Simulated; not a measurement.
# PdSbMn, r2SCAN: a self-consistent calculation at fixed positions

Program: an electronic-structure code (development build), plane waves with its own PAW datasets. The cell is a known structure type with other elements put in, at an estimated volume. It was generated, and needn't be a real material.

## Input

Lengths are in Å, energies in eV and positions fractional. Keys for the starting density, mixing and convergence are left out.

```yaml
crystal:
  lattice:
    - [0.0, 3.084133, 3.084133]
    - [3.084133, 0.0, 3.084133]
    - [3.084133, 3.084133, 0.0]
  atoms:
    - { symbol: Pd, position: [0.25, 0.25, 0.25], spin: 1.0 }
    - { symbol: Sb, position: [0.0, 0.0, 0.0] }
    - { symbol: Mn, position: [0.5, 0.5, 0.5], spin: -4.5 }
kpoints:
  mp_grid: { grid: [5, 5, 5], shift: [0.0, 0.0, 0.0] }
magnetization:
  spin_polarized: true
scf:
  occupations: { method: fermi_dirac }
hamiltonian:
  pseudopotentials: { kind: paw }
  xc: r2scan
basis:
  ecutwfc: 500
```

## Result

- Free energy: -17390.3035 eV per cell, -5796.7678 eV per atom (its zero depends on the PAW datasets)
- Energy extrapolated to zero smearing: -17390.2828 eV per cell
- Valence electrons: 48
- k-points at the start of the run: 10
- Spin: collinear
- Total spin moment of the cell: about -4.2 μB

Electrons near each atom are the smooth valence density's integral over a sphere (radii in Å: Pd 1.40, Sb 1.40, Mn 1.40). The spheres may overlap, only waves up to 11 Å⁻¹ are summed, and the values aren't ionic charges. The spin moments are the program's own, from other spheres that don't overlap.

| Atom | Electrons | Spin moment, μB |
|---|---|---|
| Pd 1 | 17.60 | -0.09 |
| Sb 2 | 13.24 | 0.08 |
| Mn 3 | 14.06 | -4.16 |

Long-wave Fourier components of the smooth valence density, as its integral over the cell times exp(-iG·r), in electrons:

| h k l | d, Å | Re | Im |
|---|---|---|---|
| 0 0 1 | 3.561 | -1.24 | -13.1 |
| 0 1 0 | 3.561 | -1.24 | -13.1 |
| 1 0 0 | 3.561 | -1.24 | -13.1 |
| 1 1 1 | 3.561 | -1.24 | 13.1 |
| 0 1 1 | 3.084 | 7.62 | 0.00 |
| 1 0 1 | 3.084 | 7.62 | 0.00 |
| 1 1 0 | 3.084 | 7.62 | 0.00 |
| 1 2 1 | 2.181 | 23.0 | 0.00 |
| 2 1 1 | 2.181 | 23.0 | 0.00 |
| 0 1 -1 | 2.181 | 23.0 | 0.00 |
| 1 0 -1 | 2.181 | 23.0 | 0.00 |
| 1 1 2 | 2.181 | 23.0 | 0.00 |
| 1 -1 0 | 2.181 | 23.0 | 0.00 |
| 0 1 2 | 1.860 | -1.67 | 6.49 |

This state isn't known to be the ground state.
